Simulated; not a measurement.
# InBi, r2SCAN: a self-consistent calculation at fixed positions

Program: an electronic-structure code (development build), plane waves with its own PAW datasets. The cell is a known structure type with other elements put in, then strained and with its atoms displaced. It was generated, and needn't be a real material.

## Input

Lengths are in Å, energies in eV and positions fractional. Keys for the starting density, mixing and convergence are left out.

```yaml
crystal:
  lattice:
    - [3.93506, 0.141535, 0.035344]
    - [0.141535, 4.072976, -0.137663]
    - [0.035344, -0.137663, 3.98834]
  atoms:
    - { symbol: In, position: [0.074245, 0.951965, 0.009591] }
    - { symbol: Bi, position: [0.489639, 0.463591, 0.477488] }
kpoints:
  mp_grid: { grid: [5, 5, 5], shift: [0.0, 0.5, 0.5] }
magnetization:
  spin_polarized: false
scf:
  occupations: { method: methfessel_paxton, width: 0.0108 }
  lower_state_search: "off"
hamiltonian:
  pseudopotentials: { kind: paw }
  xc: r2scan
basis:
  ecutwfc: 500
```

## Result

- Free energy: -18022.5417 eV per cell, -9011.2709 eV per atom (its zero depends on the PAW datasets)
- Energy extrapolated to zero smearing: -18022.5417 eV per cell
- Valence electrons: 28
- k-points at the start of the run: 63
- Spin: not polarised

Electrons near each atom are the smooth valence density's integral over a sphere (radii in Å: In 1.40, Bi 1.40). The spheres may overlap, only waves up to 11 Å⁻¹ are summed, and the values aren't ionic charges.

| Atom | Electrons |
|---|---|
| In 1 | 11.32 |
| Bi 2 | 12.74 |

Long-wave Fourier components of the smooth valence density, as its integral over the cell times exp(-iG·r), in electrons:

| h k l | d, Å | Re | Im |
|---|---|---|---|
| 0 1 0 | 4.058 | -1.07 | 0.45 |
| 0 0 1 | 3.981 | -0.79 | -1.99 |
| 1 0 0 | 3.927 | -1.77 | -4.77 |
| 0 1 -1 | 2.946 | 14.6 | 3.29 |
| 1 1 0 | 2.929 | 14.6 | 1.01 |
| 1 0 1 | 2.826 | 13.4 | -2.08 |
| 1 0 -1 | 2.766 | 13.5 | -3.31 |
| 0 1 1 | 2.748 | 13.4 | 4.23 |
| 1 -1 0 | 2.726 | 11.8 | -5.92 |
| 1 1 -1 | 2.398 | 0.18 | -1.52 |
| 1 1 1 | 2.322 | 0.54 | -3.64 |
| 1 -1 1 | 2.317 | -1.68 | -4.11 |
| 1 -1 -1 | 2.188 | -0.79 | -1.94 |
| 0 2 0 | 2.029 | 8.00 | 4.73 |

This state isn't known to be the ground state.
